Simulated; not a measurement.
# Ni4As4Se4F4Cu4O4H4, r2SCAN: a self-consistent calculation at fixed positions

Program: an electronic-structure code (development build), plane waves with its own PAW datasets. The cell is a stack of two films. It was generated, and needn't be a real material.

## Input

Lengths are in Å, energies in eV and positions fractional. Keys for the starting density, mixing and convergence are left out.

```yaml
crystal:
  lattice:
    - [6.116939, -0.04994, -0.125217]
    - [0.045548, -5.582772, -0.007481]
    - [-0.229824, 0.015054, 11.310006]
  atoms:
    - { symbol: Ni, position: [0.536031, 0.111795, 0.12028] }
    - { symbol: Ni, position: [0.024305, 0.610434, 0.129001] }
    - { symbol: Ni, position: [0.018284, 0.110493, 0.395209] }
    - { symbol: Ni, position: [0.525393, 0.600922, 0.394394] }
    - { symbol: As, position: [0.156356, 0.749406, 0.454734] }
    - { symbol: As, position: [0.406061, 0.227602, 0.320767] }
    - { symbol: As, position: [0.665843, 0.468027, 0.064707] }
    - { symbol: As, position: [0.915371, 0.998418, 0.19762] }
    - { symbol: Se, position: [0.928955, 0.500182, 0.320601] }
    - { symbol: Se, position: [0.64907, 0.00243, 0.457713] }
    - { symbol: Se, position: [0.401276, 0.737564, 0.188072] }
    - { symbol: Se, position: [0.16231, 0.24344, 0.073538] }
    - { symbol: F, position: [0.576048, 0.891897, 0.899512] }
    - { symbol: F, position: [0.066414, 0.817976, 0.69272] }
    - { symbol: F, position: [0.781721, 0.324395, 0.703017] }
    - { symbol: F, position: [0.30578, 0.358647, 0.895012] }
    - { symbol: Cu, position: [0.300328, 0.040644, 0.584365] }
    - { symbol: Cu, position: [0.804708, 0.017937, 0.585419] }
    - { symbol: Cu, position: [0.062863, 0.526952, 0.597396] }
    - { symbol: Cu, position: [0.555952, 0.565292, 0.576225] }
    - { symbol: O, position: [0.5356, 0.878979, 0.65948] }
    - { symbol: O, position: [0.055261, 0.833727, 0.929821] }
    - { symbol: O, position: [0.817389, 0.324194, 0.92302] }
    - { symbol: O, position: [0.332286, 0.352441, 0.659686] }
    - { symbol: H, position: [0.553603, 0.819286, 0.740214] }
    - { symbol: H, position: [0.038526, 0.849998, 0.844997] }
    - { symbol: H, position: [0.798111, 0.346468, 0.845004] }
    - { symbol: H, position: [0.303197, 0.355464, 0.754254] }
kpoints:
  mp_grid: { grid: [3, 3, 2], shift: [0.5, 0.5, 0.5] }
magnetization:
  spin_polarized: false
scf:
  occupations: { method: cold, width: 0.0756 }
  lower_state_search: "off"
hamiltonian:
  pseudopotentials: { kind: paw }
  xc: r2scan
basis:
  ecutwfc: 500
```

## Result

- Free energy: -96838.2547 eV per cell, -3458.5091 eV per atom (its zero depends on the PAW datasets)
- Energy extrapolated to zero smearing: -96838.2538 eV per cell
- Valence electrons: 328
- k-points at the start of the run: 9
- Spin: not polarised

Electrons near each atom are the smooth valence density's integral over a sphere (radii in Å: Ni 1.38, As 1.40, Se 1.40, F 0.96, Cu 1.40, O 0.95, H 0.66). The spheres may overlap, only waves up to 11 Å⁻¹ are summed, and the values aren't ionic charges.

| Atom | Electrons |
|---|---|
| Ni 1 | 17.70 |
| Ni 2 | 17.77 |
| Ni 3 | 17.90 |
| Ni 4 | 17.94 |
| As 5 | 14.44 |
| As 6 | 14.04 |
| As 7 | 13.91 |
| As 8 | 14.05 |
| Se 9 | 15.14 |
| Se 10 | 17.05 |
| Se 11 | 15.06 |
| Se 12 | 14.87 |
| F 13 | 6.56 |
| F 14 | 6.71 |
| F 15 | 6.67 |
| F 16 | 6.61 |
| Cu 17 | 19.01 |
| Cu 18 | 20.22 |
| Cu 19 | 18.81 |
| Cu 20 | 18.76 |
| O 21 | 5.92 |
| O 22 | 5.60 |
| O 23 | 5.79 |
| O 24 | 5.79 |
| H 25 | 1.01 |
| H 26 | 1.05 |
| H 27 | 1.25 |
| H 28 | 0.77 |

Long-wave Fourier components of the smooth valence density, as its integral over the cell times exp(-iG·r), in electrons:

| h k l | d, Å | Re | Im |
|---|---|---|---|
| 0 0 1 | 11.303 | -58.4 | -43.8 |
| 1 0 0 | 6.112 | 0.29 | -1.75 |
| 0 0 2 | 5.652 | 37.1 | -59.7 |
| 0 1 0 | 5.582 | 3.58 | -1.36 |
| 1 0 -1 | 5.471 | 4.49 | 3.99 |
| 1 0 1 | 5.287 | 2.02 | -1.80 |
| 0 1 -1 | 5.009 | -12.1 | -22.0 |
| 0 1 1 | 5.001 | -17.1 | -16.9 |
| 1 0 -2 | 4.237 | -3.17 | 2.55 |
| 1 1 0 | 4.156 | -1.80 | 6.76 |
| 1 -1 0 | 4.089 | -7.00 | 3.70 |
| 1 0 2 | 4.068 | -11.1 | 3.35 |
| 0 1 -2 | 3.976 | 0.84 | 1.71 |
| 0 1 2 | 3.967 | 10.1 | -1.42 |

This state isn't known to be the ground state.
